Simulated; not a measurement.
# ErS, a composed functional: a self-consistent calculation at fixed positions

Program: an electronic-structure code (development build), plane waves with its own PAW datasets. The cell is a known structure type with other elements put in, at an estimated volume. It was generated, and needn't be a real material.

## Input

Lengths are in Å, energies in eV and positions fractional. Keys for the starting density, mixing and convergence are left out.

```yaml
crystal:
  lattice:
    - [0.0, 2.731924, 2.731924]
    - [2.731924, 0.0, 2.731924]
    - [2.731924, 2.731924, 0.0]
  atoms:
    - { symbol: Er, position: [0.0, 0.0, 0.0] }
    - { symbol: S, position: [0.5, 0.5, 0.5] }
kpoints:
  mp_grid: { grid: [6, 6, 6], shift: [0.0, 0.0, 0.0] }
magnetization:
  spin_polarized: false
scf:
  occupations: { method: gaussian, width: 0.0913 }
  lower_state_search: "off"
hamiltonian:
  pseudopotentials: { kind: paw }
  xc: { exchange: { b88: 0.35, slater: 0.65 }, correlation: pbe }
basis:
  ecutwfc: 420
```

## Result

- Free energy: -12775.9839 eV per cell, -6387.9920 eV per atom (its zero depends on the PAW datasets)
- Energy extrapolated to zero smearing: -12775.9259 eV per cell
- Valence electrons: 28
- k-points at the start of the run: 16
- Spin: not polarised

Electrons near each atom are the smooth valence density's integral over a sphere (radii in Å: Er 1.40, S 1.32). The spheres may overlap, only waves up to 11 Å⁻¹ are summed, and the values aren't ionic charges.

| Atom | Electrons |
|---|---|
| Er 1 | 20.13 |
| S 2 | 5.46 |

Long-wave Fourier components of the smooth valence density, as its integral over the cell times exp(-iG·r), in electrons:

| h k l | d, Å | Re | Im |
|---|---|---|---|
| 1 1 1 | 3.155 | 12.2 | 0.00 |
| 0 1 0 | 3.155 | 12.2 | 0.00 |
| 1 0 0 | 3.155 | 12.2 | 0.00 |
| 0 0 1 | 3.155 | 12.2 | 0.00 |
| 0 1 1 | 2.732 | 15.8 | 0.00 |
| 1 0 1 | 2.732 | 15.8 | 0.00 |
| 1 1 0 | 2.732 | 15.8 | 0.00 |
| 1 1 2 | 1.932 | 10.5 | 0.00 |
| 1 2 1 | 1.932 | 10.5 | 0.00 |
| 1 -1 0 | 1.932 | 10.5 | 0.00 |
| 2 1 1 | 1.932 | 10.5 | 0.00 |
| 0 1 -1 | 1.932 | 10.5 | 0.00 |
| 1 0 -1 | 1.932 | 10.5 | 0.00 |
| 1 2 2 | 1.647 | 7.74 | 0.00 |

This state isn't known to be the ground state.
